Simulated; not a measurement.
# Ba4Sb2, r2SCANh: a self-consistent calculation at fixed positions

Program: an electronic-structure code (development build), plane waves with its own PAW datasets. The cell is a known structure type with other elements put in, at an estimated volume. It was generated, and needn't be a real material.

## Input

Lengths are in Å, energies in eV and positions fractional. Keys for the starting density, mixing and convergence are left out.

```yaml
crystal:
  lattice:
    - [0.0, 5.267815, 0.0]
    - [5.267815, 0.0, 0.0]
    - [2.633907, 2.633907, -9.164966]
  atoms:
    - { symbol: Ba, position: [0.5, 0.0, 0.0] }
    - { symbol: Ba, position: [0.0, 0.5, 0.0] }
    - { symbol: Ba, position: [0.32825, 0.32825, 0.3435] }
    - { symbol: Ba, position: [0.67175, 0.67175, 0.6565] }
    - { symbol: Sb, position: [0.13666, 0.13666, 0.72668] }
    - { symbol: Sb, position: [0.86334, 0.86334, 0.27332] }
kpoints:
  mp_grid: { grid: [3, 3, 1], shift: [0, 0, 0] }
magnetization:
  spin_polarized: false
scf:
  occupations: { method: fermi_dirac, width: 0.1404 }
hamiltonian:
  pseudopotentials: { kind: paw }
  xc: r2scanh
basis:
  ecutwfc: 500
```

## Result

The hybrid ran on the mesh above. Its free energy and density were then corrected to a 4×4×2 mesh, by adding the change that an r2SCAN run showed between the two meshes.

- Free energy: -36862.8548 eV per cell, -6143.8091 eV per atom (its zero depends on the PAW datasets)
- Valence electrons: 70
- k-points at the start of the run: 4
- Spin: not polarised

Electrons near each atom are the smooth valence density's integral over a sphere (radii in Å: Ba 1.40, Sb 1.40). The spheres may overlap, only waves up to 11 Å⁻¹ are summed, and the values aren't ionic charges.

| Atom | Electrons |
|---|---|
| Ba 1 | 7.40 |
| Ba 2 | 7.40 |
| Ba 3 | 7.32 |
| Ba 4 | 7.32 |
| Sb 5 | 13.18 |
| Sb 6 | 13.18 |

Long-wave Fourier components of the smooth valence density, as its integral over the cell times exp(-iG·r), in electrons:

| h k l | d, Å | Re | Im |
|---|---|---|---|
| 0 0 1 | 9.165 | 3.69 | 0.00 |
| 0 1 0 | 5.063 | 9.98 | 0.00 |
| 1 0 0 | 5.063 | 9.98 | 0.00 |
| 0 1 1 | 5.063 | 9.98 | 0.00 |
| 1 0 1 | 5.063 | 9.98 | 0.00 |
| 0 0 2 | 4.582 | -15.3 | 0.00 |
| 0 1 -1 | 3.990 | -8.58 | 0.00 |
| 1 0 -1 | 3.990 | -8.58 | 0.00 |
| 0 1 2 | 3.990 | -8.58 | 0.00 |
| 1 0 2 | 3.990 | -8.58 | 0.00 |
| 1 -1 0 | 3.725 | 21.3 | 0.00 |
| 1 1 1 | 3.725 | 21.2 | 0.00 |
| 1 -1 1 | 3.451 | -16.0 | 0.00 |
| 1 -1 -1 | 3.451 | -16.0 | 0.00 |

This state isn't known to be the ground state.
